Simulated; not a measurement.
# Cs4Se4Mn2, a composed functional: a self-consistent calculation at fixed positions

Program: an electronic-structure code (development build), plane waves with its own PAW datasets. The cell is a known structure type with other elements put in, at an estimated volume. It was generated, and needn't be a real material.

## Input

Lengths are in Å, energies in eV and positions fractional. Keys for the starting density, mixing and convergence are left out.

```yaml
crystal:
  lattice:
    - [0.0, 0.0, 6.876812]
    - [7.67055, 0.0, 0.0]
    - [3.835275, 7.319918, -3.438406]
  atoms:
    - { symbol: Cs, position: [0.14641, 0.18569, 0.29282] }
    - { symbol: Cs, position: [0.85359, 0.81431, 0.70718] }
    - { symbol: Cs, position: [0.35359, 0.47851, 0.70718] }
    - { symbol: Cs, position: [0.64641, 0.52149, 0.29282] }
    - { symbol: Se, position: [0.89905, 0.28505, 0.7981] }
    - { symbol: Se, position: [0.10095, 0.71495, 0.2019] }
    - { symbol: Se, position: [0.60095, 0.08315, 0.2019] }
    - { symbol: Se, position: [0.39905, 0.91685, 0.7981] }
    - { symbol: Mn, position: [0.25, 0.0, 0.0] }
    - { symbol: Mn, position: [0.75, 0.0, 0.0] }
kpoints:
  mp_grid: { grid: [2, 2, 2], shift: [0, 0, 0] }
magnetization:
  spin_polarized: false
scf:
  occupations: { method: gaussian, width: 0.0105 }
hamiltonian:
  pseudopotentials: { kind: paw }
  xc:
    exchange: hjs_pbesol
    correlation: pbesol
    exx: { coeff: 0.273, omega: 0.258 }
basis:
  ecutwfc: 420
```

## Result

The hybrid ran on the mesh above. Its free energy and density were then corrected to a 3×3×3 mesh, by adding the change that a PBEsol run showed between the two meshes.

- Free energy: -51978.3987 eV per cell, -5197.8399 eV per atom (its zero depends on the PAW datasets)
- Valence electrons: 130
- k-points at the start of the run: 5
- Spin: not polarised

Electrons near each atom are the smooth valence density's integral over a sphere (radii in Å: Cs 1.40, Se 1.40, Mn 1.40). The spheres may overlap, only waves up to 11 Å⁻¹ are summed, and the values aren't ionic charges.

| Atom | Electrons |
|---|---|
| Cs 1 | 6.69 |
| Cs 2 | 6.69 |
| Cs 3 | 6.69 |
| Cs 4 | 6.69 |
| Se 5 | 14.97 |
| Se 6 | 14.97 |
| Se 7 | 14.97 |
| Se 8 | 14.97 |
| Mn 9 | 13.99 |
| Mn 10 | 13.99 |

Long-wave Fourier components of the smooth valence density, as its integral over the cell times exp(-iG·r), in electrons:

| h k l | d, Å | Re | Im |
|---|---|---|---|
| 0 0 1 | 7.320 | 38.2 | 0.00 |
| 0 1 0 | 6.794 | 38.5 | 0.00 |
| 0 1 1 | 6.794 | 38.5 | 0.00 |
| 1 1 1 | 4.196 | 29.2 | 0.00 |
| 1 -1 0 | 4.196 | -29.2 | 0.00 |
| 1 1 -1 | 4.196 | -29.2 | 0.00 |
| 1 -1 -2 | 4.196 | 29.2 | 0.00 |
| 0 1 2 | 4.117 | 25.9 | 0.00 |
| 0 1 -1 | 4.117 | 25.9 | 0.00 |
| 0 2 1 | 3.835 | -19.8 | 0.00 |
| 0 0 2 | 3.660 | -31.8 | 0.00 |
| 2 0 -1 | 3.438 | 40.5 | 0.00 |
| 0 2 0 | 3.397 | 14.5 | 0.00 |
| 0 2 2 | 3.397 | 14.5 | 0.00 |

This state isn't known to be the ground state.
